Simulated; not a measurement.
# Fe2As2Mn2, a composed functional: a self-consistent calculation at fixed positions

Program: an electronic-structure code (development build), plane waves with its own PAW datasets. The cell is strained, with displaced atoms. It was generated, and needn't be a real material.

## Input

Lengths are in Å, energies in eV and positions fractional. Keys for the starting density, mixing and convergence are left out.

```yaml
crystal:
  lattice:
    - [3.739506, -0.005437, -0.015352]
    - [-0.005437, 3.797162, -0.021425]
    - [-0.024589, -0.034315, 6.000016]
  atoms:
    - { symbol: Fe, position: [0.025694, 0.9695, 0.028832] }
    - { symbol: Fe, position: [0.494628, 0.518957, 0.005118] }
    - { symbol: As, position: [0.989791, 0.506103, 0.75448] }
    - { symbol: As, position: [0.468867, 0.996608, 0.25878] }
    - { symbol: Mn, position: [0.001572, 0.535298, 0.314451] }
    - { symbol: Mn, position: [0.461773, 0.963409, 0.667776] }
kpoints:
  mp_grid: { grid: [5, 5, 3], shift: [0.0, 0.0, 0.0] }
magnetization:
  spin_polarized: false
scf:
  occupations: { method: tetrahedron }
  lower_state_search: "off"
hamiltonian:
  pseudopotentials: { kind: paw }
  xc: { exchange: r2scan, correlation: pbe }
basis:
  ecutwfc: 500
```

## Result

- Free energy: -26501.5145 eV per cell, -4416.9191 eV per atom (its zero depends on the PAW datasets)
- Valence electrons: 92
- k-points at the start of the run: 38
- Spin: not polarised

Electrons near each atom are the smooth valence density's integral over a sphere (radii in Å: Fe 1.40, As 1.40, Mn 1.40). The spheres may overlap, only waves up to 11 Å⁻¹ are summed, and the values aren't ionic charges.

| Atom | Electrons |
|---|---|
| Fe 1 | 16.28 |
| Fe 2 | 16.14 |
| As 3 | 14.40 |
| As 4 | 14.67 |
| Mn 5 | 14.46 |
| Mn 6 | 14.34 |

Long-wave Fourier components of the smooth valence density, as its integral over the cell times exp(-iG·r), in electrons:

| h k l | d, Å | Re | Im |
|---|---|---|---|
| 0 0 1 | 6.000 | 16.6 | -3.77 |
| 0 1 0 | 3.797 | -0.15 | 10.0 |
| 1 0 0 | 3.739 | 0.36 | -6.94 |
| 0 1 -1 | 3.225 | -2.60 | 5.33 |
| 0 1 1 | 3.192 | -1.93 | -2.28 |
| 1 0 -1 | 3.185 | 2.39 | -0.71 |
| 1 0 1 | 3.162 | 0.54 | -1.00 |
| 0 0 2 | 3.000 | -10.3 | -4.62 |
| 1 -1 0 | 2.668 | -16.8 | -6.79 |
| 1 1 0 | 2.660 | -14.9 | -4.99 |
| 1 1 -1 | 2.445 | 23.5 | 1.96 |
| 1 -1 1 | 2.440 | 24.3 | -2.90 |
| 1 -1 -1 | 2.436 | 30.0 | 0.77 |
| 1 1 1 | 2.420 | 31.0 | -0.54 |

This state isn't known to be the ground state.
